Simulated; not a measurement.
# Si2Fe4O8, PBE +U: a self-consistent calculation at fixed positions

Program: an electronic-structure code (development build), plane waves with its own PAW datasets. The cell is a known structure type with other elements put in, at an estimated volume. It was generated, and needn't be a real material.

## Input

Lengths are in Å, energies in eV and positions fractional. Keys for the starting density, mixing and convergence are left out.

```yaml
crystal:
  lattice:
    - [0.0, 5.58232538, 0.0]
    - [4.85188297, -2.79116269, 0.0]
    - [0.0, 0.0, -4.37298334]
  atoms:
    - { symbol: Si, position: [0.3309, 0.6618, 0.1462] }
    - { symbol: Si, position: [0.6691, 0.3382, 0.8538] }
    - { symbol: Fe, position: [0.0, 0.0, 0.5] }
    - { symbol: Fe, position: [0.5, 0.0, 0.5] }
    - { symbol: Fe, position: [0.5, 0.5, 0.5] }
    - { symbol: Fe, position: [0.0, 0.5, 0.5] }
    - { symbol: O, position: [0.8292, 0.6584, 0.7781] }
    - { symbol: O, position: [0.1708, 0.3416, 0.2219] }
    - { symbol: O, position: [0.3337, 0.6674, 0.7837] }
    - { symbol: O, position: [0.6663, 0.3326, 0.2163] }
    - { symbol: O, position: [0.347, 0.1728, 0.7804] }
    - { symbol: O, position: [0.1742, 0.8272, 0.2196] }
    - { symbol: O, position: [0.653, 0.8272, 0.2196] }
    - { symbol: O, position: [0.8258, 0.1728, 0.7804] }
kpoints:
  mp_grid: { grid: [4, 4, 4], shift: [0.0, 0.5, 0.5] }
magnetization:
  spin_polarized: true
scf:
  occupations: { method: fermi_dirac }
hamiltonian:
  pseudopotentials: { kind: paw }
  xc: pbe
  hubbard:
    projectors: all-electron-ortho-atomic
    sites: [{ species: Fe, l: d, u_eff: 4.71 }]
basis:
  ecutwfc: 420
```

## Result

- Free energy: -23720.9521 eV per cell, -1694.3537 eV per atom (its zero depends on the PAW datasets)
- Energy extrapolated to zero smearing: -23720.9521 eV per cell
- Valence electrons: 120
- k-points at the start of the run: 32 (the crystal's symmetry wasn't imposed)
- Spin: collinear
- Total spin moment of the cell: about 8.0 μB

Electrons near each atom are the smooth valence density's integral over a sphere (radii in Å: Si 1.40, Fe 1.40, O 0.95). The spheres may overlap, only waves up to 11 Å⁻¹ are summed, and the values aren't ionic charges. The spin moments are the program's own, from other spheres that don't overlap.

| Atom | Electrons | Spin moment, μB |
|---|---|---|
| Si 1 | 8.71 | 0.00 |
| Si 2 | 8.71 | 0.00 |
| Fe 3 | 15.72 | 3.42 |
| Fe 4 | 16.62 | 3.28 |
| Fe 5 | 16.62 | -3.25 |
| Fe 6 | 16.62 | 3.28 |
| O 7 | 5.95 | 0.03 |
| O 8 | 5.95 | 0.03 |
| O 9 | 5.99 | 0.05 |
| O 10 | 5.99 | 0.05 |
| O 11 | 5.95 | 0.03 |
| O 12 | 5.94 | 0.14 |
| O 13 | 5.95 | 0.03 |
| O 14 | 5.94 | 0.14 |

Long-wave Fourier components of the smooth valence density, as the integral over the cell of the density times exp(-iG·r), in electrons:

| h k l | d, Å | Re | Im |
|---|---|---|---|
| 0 1 0 | 4.852 | -3.62 | 0.00 |
| 1 0 0 | 4.839 | -3.79 | 0.00 |
| 1 -1 0 | 4.839 | -3.78 | 0.00 |
| 0 0 1 | 4.373 | -42.5 | 0.00 |
| 0 1 1 | 3.248 | 1.53 | 0.00 |
| 0 1 -1 | 3.248 | -3.26 | 0.00 |
| 1 0 1 | 3.244 | -3.64 | 0.00 |
| 1 0 -1 | 3.244 | 1.64 | 0.00 |
| 1 -1 1 | 3.244 | 1.56 | 0.00 |
| 1 -1 -1 | 3.244 | -3.57 | 0.00 |
| 1 1 0 | 2.799 | 1.75 | 0.00 |
| 1 -2 0 | 2.799 | 1.80 | 0.00 |
| 2 -1 0 | 2.791 | 1.86 | 0.00 |
| 0 2 0 | 2.426 | 23.4 | 0.00 |

This state isn't known to be the ground state.
